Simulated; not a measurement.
# Cs2TeBr6, r2SCAN: a self-consistent calculation at fixed positions

Program: an electronic-structure code (development build), plane waves with its own PAW datasets. The cell is strained, with displaced atoms. It was generated, and needn't be a real material.

## Input

Lengths are in Å, energies in eV and positions fractional. Keys for the starting density, mixing and convergence are left out.

```yaml
crystal:
  lattice:
    - [-0.006763, 5.479085, 5.479452]
    - [5.424664, 0.018908, 5.453781]
    - [5.403092, 5.431841, 0.04048]
  atoms:
    - { symbol: Cs, position: [0.243261, 0.26131, 0.248658] }
    - { symbol: Cs, position: [0.748486, 0.748293, 0.751185] }
    - { symbol: Te, position: [0.99363, 0.002926, 0.002977] }
    - { symbol: Br, position: [0.756772, 0.247991, 0.235405] }
    - { symbol: Br, position: [0.240094, 0.763392, 0.237892] }
    - { symbol: Br, position: [0.245351, 0.760089, 0.761815] }
    - { symbol: Br, position: [0.771946, 0.23375, 0.760296] }
    - { symbol: Br, position: [0.250322, 0.238337, 0.754471] }
    - { symbol: Br, position: [0.76175, 0.755034, 0.241527] }
kpoints:
  mp_grid: { grid: [3, 3, 3], shift: [0.5, 0.0, 0.0] }
magnetization:
  spin_polarized: false
scf:
  occupations: { method: gaussian, width: 0.0357 }
  lower_state_search: "off"
hamiltonian:
  pseudopotentials: { kind: paw }
  xc: r2scan
basis:
  ecutwfc: 500
```

## Result

- Free energy: -35134.5775 eV per cell, -3903.8419 eV per atom (its zero depends on the PAW datasets)
- Energy extrapolated to zero smearing: -35134.5775 eV per cell
- Valence electrons: 76
- k-points at the start of the run: 14
- Spin: not polarised

Electrons near each atom are the smooth valence density's integral over a sphere (radii in Å: Cs 1.40, Te 1.40, Br 1.40). The spheres may overlap, only waves up to 11 Å⁻¹ are summed, and the values aren't ionic charges.

| Atom | Electrons |
|---|---|
| Cs 1 | 6.68 |
| Cs 2 | 6.68 |
| Te 3 | 13.99 |
| Br 4 | 6.13 |
| Br 5 | 6.12 |
| Br 6 | 6.12 |
| Br 7 | 6.15 |
| Br 8 | 6.10 |
| Br 9 | 6.11 |

Long-wave Fourier components of the smooth valence density, as the integral over the cell of the density times exp(-iG·r), in electrons:

| h k l | d, Å | Re | Im |
|---|---|---|---|
| 1 0 0 | 6.308 | 15.8 | 0.40 |
| 1 1 1 | 6.298 | 16.3 | -0.06 |
| 0 1 0 | 6.269 | 15.2 | -0.19 |
| 0 0 1 | 6.236 | 15.9 | -0.22 |
| 1 1 0 | 5.446 | 11.5 | -0.14 |
| 1 0 1 | 5.446 | 11.6 | 0.04 |
| 0 1 1 | 5.417 | 11.5 | 0.58 |
| 2 1 1 | 3.874 | 11.7 | 1.28 |
| 1 -1 0 | 3.851 | 11.7 | 0.88 |
| 1 2 1 | 3.846 | 11.6 | -0.32 |
| 1 0 -1 | 3.835 | 11.6 | 1.06 |
| 1 1 2 | 3.830 | 11.7 | 0.12 |
| 0 1 -1 | 3.828 | 11.6 | -0.64 |
| 2 0 1 | 3.297 | 7.93 | 0.71 |

This state isn't known to be the ground state.
